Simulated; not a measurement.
# Ga2Li2Pd3, a composed functional: a self-consistent calculation at fixed positions

Program: an electronic-structure code (development build), plane waves with its own PAW datasets. The cell is a crystal's, with a point defect. It was generated, and needn't be a real material.

## Input

Lengths are in Å, energies in eV and positions fractional. Keys for the starting density, mixing and convergence are left out.

```yaml
crystal:
  lattice:
    - [-2.993858, 5.956307, 2.990361]
    - [2.989645, -0.004071, 2.994291]
    - [2.984921, 2.973358, 0.000653]
  atoms:
    - { symbol: Ga, position: [0.004907, 0.995463, 0.963223] }
    - { symbol: Ga, position: [0.504253, 0.537204, 0.978805] }
    - { symbol: Li, position: [0.245494, 0.739747, 0.520828] }
    - { symbol: Li, position: [0.751681, 0.229516, 0.515798] }
    - { symbol: Pd, position: [0.134691, 0.416293, 0.220426] }
    - { symbol: Pd, position: [0.385313, 0.105561, 0.748517] }
    - { symbol: Pd, position: [0.879242, 0.619648, 0.751429] }
kpoints:
  mp_grid: { grid: [3, 5, 5], shift: [0.5, 0.0, 0.0] }
magnetization:
  spin_polarized: false
scf:
  occupations: { method: gaussian, width: 0.2715 }
  lower_state_search: "off"
hamiltonian:
  pseudopotentials: { kind: paw }
  xc: { exchange: r2scan, correlation: pbe }
basis:
  ecutwfc: 500
```

## Result

- Free energy: -28948.8785 eV per cell, -4135.5541 eV per atom (its zero depends on the PAW datasets)
- Energy extrapolated to zero smearing: -28948.8293 eV per cell
- Valence electrons: 86
- k-points at the start of the run: 38
- Spin: not polarised

Electrons near each atom are the smooth valence density's integral over a sphere (radii in Å: Ga 1.40, Li 1.40, Pd 1.40). The spheres may overlap, only waves up to 11 Å⁻¹ are summed, and the values aren't ionic charges.

| Atom | Electrons |
|---|---|
| Ga 1 | 12.31 |
| Ga 2 | 12.17 |
| Li 3 | 3.21 |
| Li 4 | 2.97 |
| Pd 5 | 17.49 |
| Pd 6 | 17.45 |
| Pd 7 | 17.45 |

Long-wave Fourier components of the smooth valence density, as its integral over the cell times exp(-iG·r), in electrons:

| h k l | d, Å | Re | Im |
|---|---|---|---|
| 1 0 0 | 6.898 | 10.6 | -11.9 |
| 0 1 0 | 3.609 | -10.3 | -3.09 |
| 0 1 1 | 3.602 | -10.2 | 14.5 |
| 1 0 1 | 3.591 | -8.44 | -9.67 |
| 1 -1 0 | 3.452 | 9.43 | -11.1 |
| 2 0 0 | 3.449 | 16.2 | 11.6 |
| 1 1 1 | 3.446 | 17.7 | -11.9 |
| 0 0 1 | 3.445 | 17.5 | 17.1 |
| 1 1 0 | 2.993 | -12.9 | 0.98 |
| 1 -1 -1 | 2.988 | -13.3 | 0.88 |
| 2 0 1 | 2.977 | -13.1 | 3.28 |
| 1 0 -1 | 2.742 | 9.39 | 5.05 |
| 2 -1 0 | 2.741 | 7.83 | 7.37 |
| 2 1 1 | 2.738 | 8.66 | 8.74 |

This state isn't known to be the ground state.
